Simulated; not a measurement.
# RuNaO2, a composed functional: a self-consistent calculation at fixed positions

Program: an electronic-structure code (development build), plane waves with its own PAW datasets. The cell is strained, with displaced atoms. It was generated, and needn't be a real material.

## Input

Lengths are in Å, energies in eV and positions fractional. Keys for the starting density, mixing and convergence are left out.

```yaml
crystal:
  lattice:
    - [1.629948, 2.757358, -0.019774]
    - [-1.408783, 2.629668, 0.006807]
    - [-0.122136, -1.809308, 5.501853]
  atoms:
    - { symbol: Ru, position: [0.469436, 0.514661, 0.495621], spin: 2.0 }
    - { symbol: Na, position: [0.008625, 0.990111, 0.998851] }
    - { symbol: O, position: [0.250217, 0.198298, 0.695763] }
    - { symbol: O, position: [0.758392, 0.793283, 0.297561] }
kpoints:
  mp_grid: { grid: [4, 4, 2], shift: [0, 0, 0] }
magnetization:
  spin_polarized: true
scf:
  occupations: { method: fermi_dirac }
hamiltonian:
  pseudopotentials: { kind: paw }
  xc:
    exchange: pbe
    correlation: pbe
    exx: { coeff: 0.13, omega: 0.168 }
basis:
  ecutwfc: 420
```

## Result

The hybrid ran on the mesh above. Its free energy and density were then corrected to a 7×7×4 mesh, by adding the change that a PBE run showed between the two meshes.

- Free energy: -8499.9129 eV per cell, -2124.9782 eV per atom (its zero depends on the PAW datasets)
- Valence electrons: 37
- k-points at the start of the run: 20
- Spin: collinear
- Total spin moment of the cell: about 1.0 μB

Electrons near each atom are the smooth valence density's integral over a sphere (radii in Å: Ru 1.40, Na 1.40, O 0.95). The spheres may overlap, only waves up to 11 Å⁻¹ are summed, and the values aren't ionic charges. The spin moments are the program's own, from other spheres that don't overlap.

| Atom | Electrons | Spin moment, μB |
|---|---|---|
| Ru 1 | 15.49 | 0.62 |
| Na 2 | 8.41 | 0.00 |
| O 3 | 5.73 | 0.07 |
| O 4 | 5.72 | 0.06 |

Long-wave Fourier components of the smooth valence density, as the integral over the cell of the density times exp(-iG·r), in electrons:

| h k l | d, Å | Re | Im |
|---|---|---|---|
| 0 0 1 | 5.497 | -8.97 | -0.39 |
| 0 0 2 | 2.748 | 8.32 | 0.29 |
| 1 0 0 | 2.694 | -1.95 | -2.00 |
| 1 1 -1 | 2.653 | -2.22 | -0.60 |
| 1 0 -1 | 2.613 | 6.79 | 1.38 |
| 1 1 0 | 2.551 | 6.80 | 0.88 |
| 0 1 0 | 2.526 | 0.41 | 1.18 |
| 0 1 -1 | 2.428 | 6.10 | -0.63 |
| 1 0 1 | 2.263 | 19.2 | 1.21 |
| 1 1 -2 | 2.255 | 19.4 | -0.01 |
| 0 1 1 | 2.182 | 17.9 | 0.23 |
| 1 0 -2 | 2.125 | 2.84 | -1.53 |
| 1 1 1 | 2.079 | 3.05 | -0.64 |
| 0 1 -2 | 2.005 | 1.57 | 1.08 |

This state isn't known to be the ground state. The atoms' spin moments are those before the correction to the finer mesh.
